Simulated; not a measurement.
# V3, a composed functional: a self-consistent calculation at fixed positions

Program: an electronic-structure code (development build), plane waves with its own PAW datasets. The cell is a crystal's, with a point defect. It was generated, and needn't be a real material.

## Input

Lengths are in Å, energies in eV and positions fractional. Keys for the starting density, mixing and convergence are left out.

```yaml
crystal:
  lattice:
    - [4.297399, -0.002254, -0.031856]
    - [-0.002254, 4.388836, 0.088034]
    - [-0.031856, 0.088034, 4.310215]
  atoms:
    - { symbol: V, position: [0.014829, 0.531212, 0.532824] }
    - { symbol: V, position: [0.439139, 0.109617, 0.499359] }
    - { symbol: V, position: [0.49952, 0.586814, 0.013305] }
kpoints:
  mp_grid: { grid: [4, 4, 4], shift: [0.0, 0.5, 0.0] }
magnetization:
  spin_polarized: false
scf:
  occupations: { method: fermi_dirac, width: 0.0187 }
  lower_state_search: "off"
hamiltonian:
  pseudopotentials: { kind: paw }
  xc:
    exchange: { pbe: { weight: 1.0, kappa: 1.088, mu: 0.1573 } }
    correlation: { pbe: { weight: 1.0, beta: 0.0548 } }
basis:
  ecutwfc: 420
```

## Result

- Free energy: -8681.0380 eV per cell, -2893.6793 eV per atom (its zero depends on the PAW datasets)
- Energy extrapolated to zero smearing: -8681.0325 eV per cell
- Valence electrons: 39
- k-points at the start of the run: 32
- Spin: not polarised

Electrons near each atom are the smooth valence density's integral over a sphere (radii in Å: V 1.40). The spheres may overlap, only waves up to 11 Å⁻¹ are summed, and the values aren't ionic charges.

| Atom | Electrons |
|---|---|
| V 1 | 11.68 |
| V 2 | 11.67 |
| V 3 | 11.61 |

Long-wave Fourier components of the smooth valence density, as its integral over the cell times exp(-iG·r), in electrons:

| h k l | d, Å | Re | Im |
|---|---|---|---|
| 0 1 0 | 4.386 | -10.9 | 0.67 |
| 0 0 1 | 4.307 | -9.97 | 1.20 |
| 1 0 0 | 4.297 | -9.41 | -4.88 |
| 0 1 1 | 3.137 | -5.53 | 7.04 |
| 1 -1 0 | 3.070 | -5.03 | -3.75 |
| 1 1 0 | 3.069 | -8.67 | 0.64 |
| 1 0 -1 | 3.065 | -8.77 | 1.50 |
| 1 0 1 | 3.020 | -8.34 | 6.26 |
| 0 1 -1 | 3.013 | -5.32 | 9.02 |
| 1 -1 -1 | 2.547 | 16.1 | 12.8 |
| 1 1 1 | 2.520 | 19.0 | -9.76 |
| 1 1 -1 | 2.478 | 20.2 | -5.87 |
| 1 -1 1 | 2.455 | 16.5 | 8.54 |
| 0 2 0 | 2.193 | 10.0 | -14.2 |

This state isn't known to be the ground state.
